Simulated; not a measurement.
# Ga4YCa, r2SCAN: a self-consistent calculation at fixed positions

Program: an electronic-structure code (development build), plane waves with its own PAW datasets. The cell is a known structure type with other elements put in, at an estimated volume. It was generated, and needn't be a real material.

## Input

Lengths are in Å, energies in eV and positions fractional. Keys for the starting density, mixing and convergence are left out.

```yaml
crystal:
  lattice:
    - [4.439867, 0.0, 0.0]
    - [-2.219934, 3.845039, 0.0]
    - [0.0, 0.0, 7.067502]
  atoms:
    - { symbol: Ga, position: [0.6667, 0.3333, 0.22249] }
    - { symbol: Ga, position: [0.6666, 0.3333, 0.77751] }
    - { symbol: Ga, position: [0.3333, 0.6667, 0.30839] }
    - { symbol: Ga, position: [0.3334, 0.6667, 0.69161] }
    - { symbol: "Y", position: [0.0, 0.0, 0.0] }
    - { symbol: Ca, position: [0.0, 0.0, 0.5] }
kpoints:
  mp_grid: { grid: [5, 5, 3], shift: [0.0, 0.0, 0.5] }
magnetization:
  spin_polarized: false
scf:
  occupations: { method: cold, width: 0.1127 }
  lower_state_search: "off"
hamiltonian:
  pseudopotentials: { kind: paw }
  xc: r2scan
basis:
  ecutwfc: 500
```

## Result

- Free energy: -20845.9798 eV per cell, -3474.3300 eV per atom (its zero depends on the PAW datasets)
- Energy extrapolated to zero smearing: -20845.9803 eV per cell
- Valence electrons: 73
- k-points at the start of the run: 24
- Spin: not polarised

Electrons near each atom are the smooth valence density's integral over a sphere (radii in Å: Ga 1.40, Y 1.40, Ca 1.40). The spheres may overlap, only waves up to 11 Å⁻¹ are summed, and the values aren't ionic charges.

| Atom | Electrons |
|---|---|
| Ga 1 | 12.19 |
| Ga 2 | 12.19 |
| Ga 3 | 12.16 |
| Ga 4 | 12.16 |
| Y 5 | 8.87 |
| Ca 6 | 8.62 |

Long-wave Fourier components of the smooth valence density, as its integral over the cell times exp(-iG·r), in electrons:

| h k l | d, Å | Re | Im |
|---|---|---|---|
| 0 0 1 | 7.067 | -3.93 | 0.00 |
| 0 1 0 | 3.845 | -7.14 | -0.04 |
| 1 0 0 | 3.845 | -7.16 | 0.04 |
| 1 -1 0 | 3.845 | -7.16 | -0.04 |
| 0 0 2 | 3.534 | -20.8 | 0.00 |
| 0 1 1 | 3.377 | 1.55 | -8.94 |
| 0 1 -1 | 3.377 | 1.55 | -8.94 |
| 1 0 1 | 3.377 | 1.55 | 8.93 |
| 1 0 -1 | 3.377 | 1.55 | 8.95 |
| 1 -1 1 | 3.377 | 1.55 | -8.93 |
| 1 -1 -1 | 3.377 | 1.55 | -8.95 |
| 0 1 2 | 2.602 | 23.3 | 2.85 |
| 0 1 -2 | 2.602 | 23.3 | 2.85 |
| 1 -1 2 | 2.602 | 23.3 | 2.85 |

This state isn't known to be the ground state.
